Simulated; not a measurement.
# F2Ba2O2Ru, r2SCAN: a self-consistent calculation at fixed positions

Program: an electronic-structure code (development build), plane waves with its own PAW datasets. The cell is a known structure type with other elements put in, at an estimated volume. It was generated, and needn't be a real material.

## Input

Lengths are in Å, energies in eV and positions fractional. Keys for the starting density, mixing and convergence are left out.

```yaml
crystal:
  lattice:
    - [0.0, 4.097266, 0.0]
    - [4.097266, 0.0, 0.0]
    - [2.048633, 2.048633, -6.950793]
  atoms:
    - { symbol: F, position: [0.75, 0.25, 0.5] }
    - { symbol: F, position: [0.25, 0.75, 0.5] }
    - { symbol: Ba, position: [0.3652, 0.3652, 0.2696] }
    - { symbol: Ba, position: [0.6348, 0.6348, 0.7304] }
    - { symbol: O, position: [0.5, 0.0, 0.0] }
    - { symbol: O, position: [0.0, 0.5, 0.0] }
    - { symbol: Ru, position: [0.0, 0.0, 0.0] }
kpoints:
  mp_grid: { grid: [5, 5, 3], shift: [0.0, 0.0, 0.0] }
magnetization:
  spin_polarized: false
scf:
  occupations: { method: gaussian, width: 0.0627 }
  lower_state_search: "off"
hamiltonian:
  pseudopotentials: { kind: paw }
  xc: r2scan
basis:
  ecutwfc: 500
```

## Result

- Free energy: -20584.4284 eV per cell, -2940.6326 eV per atom (its zero depends on the PAW datasets)
- Energy extrapolated to zero smearing: -20584.4194 eV per cell
- Valence electrons: 62
- k-points at the start of the run: 24
- Spin: not polarised

Electrons near each atom are the smooth valence density's integral over a sphere (radii in Å: F 0.96, Ba 1.40, O 0.95, Ru 1.40). The spheres may overlap, only waves up to 11 Å⁻¹ are summed, and the values aren't ionic charges.

| Atom | Electrons |
|---|---|
| F 1 | 6.75 |
| F 2 | 6.75 |
| Ba 3 | 7.42 |
| Ba 4 | 7.42 |
| O 5 | 5.69 |
| O 6 | 5.69 |
| Ru 7 | 15.21 |

Long-wave Fourier components of the smooth valence density, as its integral over the cell times exp(-iG·r), in electrons:

| h k l | d, Å | Re | Im |
|---|---|---|---|
| 0 0 1 | 6.951 | 10.4 | 0.00 |
| 0 1 0 | 3.930 | 4.84 | 0.00 |
| 0 1 1 | 3.930 | 4.84 | 0.00 |
| 1 0 0 | 3.930 | 4.84 | 0.00 |
| 1 0 1 | 3.930 | 4.84 | 0.00 |
| 0 0 2 | 3.475 | 23.8 | 0.00 |
| 0 1 2 | 3.070 | 15.7 | 0.00 |
| 0 1 -1 | 3.070 | 15.7 | 0.00 |
| 1 0 2 | 3.070 | 15.7 | 0.00 |
| 1 0 -1 | 3.070 | 15.7 | 0.00 |
| 1 1 1 | 2.897 | -3.84 | 0.00 |
| 1 -1 0 | 2.897 | -3.84 | 0.00 |
| 1 1 0 | 2.674 | 10.1 | 0.00 |
| 1 1 2 | 2.674 | 10.1 | 0.00 |

This state isn't known to be the ground state.
